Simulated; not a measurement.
# Ni2DyCu2, PBE: a self-consistent calculation at fixed positions

Program: an electronic-structure code (development build), plane waves with its own PAW datasets. The cell is a known structure type with other elements put in, at an estimated volume. It was generated, and needn't be a real material.

## Input

Lengths are in Å, energies in eV and positions fractional. Keys for the starting density, mixing and convergence are left out.

```yaml
crystal:
  lattice:
    - [0.0, 3.71848887, 0.0]
    - [3.71848887, 0.0, 0.0]
    - [1.85924444, 1.85924444, -4.4609529]
  atoms:
    - { symbol: Ni, position: [0.75, 0.25, 0.5], spin: 2, spin_axis: [0.28305, 0.67723, -0.67915] }
    - { symbol: Ni, position: [0.25, 0.75, 0.5], spin: 2, spin_axis: [-0.38039, 0.14933, 0.91269] }
    - { symbol: Dy, position: [0.0, 0.0, 0.0], spin: 5, spin_axis: [0.28305, 0.67723, -0.67915] }
    - { symbol: Cu, position: [0.375, 0.375, 0.25], spin: 1, spin_axis: [-0.38039, 0.14933, 0.91269] }
    - { symbol: Cu, position: [0.625, 0.625, 0.75], spin: 1, spin_axis: [0.28305, 0.67723, -0.67915] }
kpoints:
  mp_grid: { grid: [5, 5, 4], shift: [0.5, 0.5, 0.5] }
magnetization:
  noncollinear: true
  spin_orbit: false
scf:
  occupations: { method: gaussian, width: 0.0208 }
hamiltonian:
  pseudopotentials: { kind: paw }
  xc: pbe
basis:
  ecutwfc: 420
```

## Result

- Free energy: -35533.7985 eV per cell, -7106.7597 eV per atom (its zero depends on the PAW datasets)
- Energy extrapolated to zero smearing: -35533.7980 eV per cell
- Valence electrons: 94
- k-points at the start of the run: 50
- Spin: spinor wavefunctions
- Total spin moment of the cell: about (1.4, 3.3, -3.3) μB

Electrons near each atom are the smooth valence density's integral over a sphere (radii in Å: Ni 1.38, Dy 1.40, Cu 1.40). The spheres may overlap, only waves up to 11 Å⁻¹ are summed, and the values aren't ionic charges. The spin moments are the program's own, under a smooth weight round each atom that overlaps its neighbours', so an atom can show some of a neighbour's spin and they needn't add up to the total.

| Atom | Electrons | Spin moment (x, y, z), μB |
|---|---|---|
| Ni 1 | 18.43 | 0.01, 0.01, -0.01 |
| Ni 2 | 18.43 | 0.01, 0.01, -0.01 |
| Dy 3 | 17.91 | 1.30, 3.18, -3.12 |
| Cu 4 | 19.57 | 0.00, 0.01, -0.01 |
| Cu 5 | 19.57 | 0.00, 0.01, -0.01 |

Long-wave Fourier components of the smooth valence density, as its integral over the cell times exp(-iG·r), in electrons:

| h k l | d, Å | Re | Im |
|---|---|---|---|
| 0 0 1 | 4.461 | -15.7 | 0.00 |
| 0 1 1 | 3.432 | -8.04 | 0.00 |
| 1 0 1 | 3.432 | -8.03 | 0.00 |
| 0 1 0 | 3.432 | -8.04 | 0.00 |
| 1 0 0 | 3.432 | -8.03 | 0.00 |
| 1 1 1 | 2.629 | 13.2 | 0.00 |
| 1 -1 0 | 2.629 | 13.2 | 0.00 |
| 0 1 2 | 2.322 | 27.9 | 0.00 |
| 0 1 -1 | 2.322 | 27.9 | 0.00 |
| 1 0 2 | 2.322 | 27.9 | 0.00 |
| 1 0 -1 | 2.322 | 27.9 | 0.00 |
| 1 1 2 | 2.265 | 32.9 | 0.00 |
| 1 1 0 | 2.265 | 32.9 | 0.00 |
| 1 -1 1 | 2.265 | 32.9 | 0.00 |

This state isn't known to be the ground state. An open f shell has many self-consistent states, and a run often ends in a higher one.
